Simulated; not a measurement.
# Pd2SmAl3, a composed functional: a self-consistent calculation at fixed positions

Program: an electronic-structure code (development build), plane waves with its own PAW datasets. The cell matches entry 1522065 of the Crystallography Open Database, at 0.989 times its volume per atom.

## Input

Lengths are in Å, energies in eV and positions fractional. Keys for the starting density, mixing and convergence are left out.

```yaml
crystal:
  lattice:
    - [2.69633, 4.670179, 0.0]
    - [-2.69633, 4.670179, 0.0]
    - [0.0, 0.0, 4.183852]
  atoms:
    - { symbol: Pd, position: [0.3333, 0.3334, 0.0] }
    - { symbol: Pd, position: [0.6666, 0.6667, 0.0] }
    - { symbol: Sm, position: [0.0, 0.0, 0.0] }
    - { symbol: Al, position: [0.5, 0.5, 0.5] }
    - { symbol: Al, position: [0.5, 0.0, 0.5] }
    - { symbol: Al, position: [0.0, 0.5, 0.5] }
kpoints:
  mp_grid: { grid: [4, 4, 4], shift: [0.0, 0.0, 0.0] }
magnetization:
  spin_polarized: false
scf:
  occupations: { method: fermi_dirac }
  lower_state_search: "off"
hamiltonian:
  pseudopotentials: { kind: paw }
  xc: { exchange: { pbe: 0.72, b88: 0.28 }, correlation: pbesol }
basis:
  ecutwfc: 420
```

## Result

- Free energy: -23858.2421 eV per cell, -3976.3737 eV per atom (its zero depends on the PAW datasets)
- Energy extrapolated to zero smearing: -23857.8468 eV per cell
- Valence electrons: 61
- k-points at the start of the run: 21
- Spin: not polarised

Electrons near each atom are the smooth valence density's integral over a sphere (radii in Å: Pd 1.40, Sm 1.40, Al 1.40). The spheres may overlap, only waves up to 11 Å⁻¹ are summed, and the values aren't ionic charges.

| Atom | Electrons |
|---|---|
| Pd 1 | 17.52 |
| Pd 2 | 17.52 |
| Sm 3 | 13.70 |
| Al 4 | 2.34 |
| Al 5 | 2.34 |
| Al 6 | 2.34 |

Long-wave Fourier components of the smooth valence density, as its integral over the cell times exp(-iG·r), in electrons:

| h k l | d, Å | Re | Im |
|---|---|---|---|
| 0 1 0 | 4.670 | -4.50 | 0.00 |
| 1 0 0 | 4.670 | -4.50 | 0.00 |
| 1 1 0 | 4.670 | -4.49 | 0.00 |
| 0 0 1 | 4.184 | 35.9 | 0.00 |
| 0 1 1 | 3.116 | -2.44 | 0.00 |
| 0 1 -1 | 3.116 | -2.44 | 0.00 |
| 1 0 1 | 3.116 | -2.44 | 0.00 |
| 1 0 -1 | 3.116 | -2.44 | 0.00 |
| 1 1 1 | 3.116 | -2.43 | 0.00 |
| 1 1 -1 | 3.116 | -2.43 | 0.00 |
| 1 -1 0 | 2.696 | 28.6 | 0.01 |
| 1 2 0 | 2.696 | 28.6 | -0.01 |
| 2 1 0 | 2.696 | 28.6 | 0.01 |
| 0 2 0 | 2.335 | -2.55 | 0.01 |

This state isn't known to be the ground state.
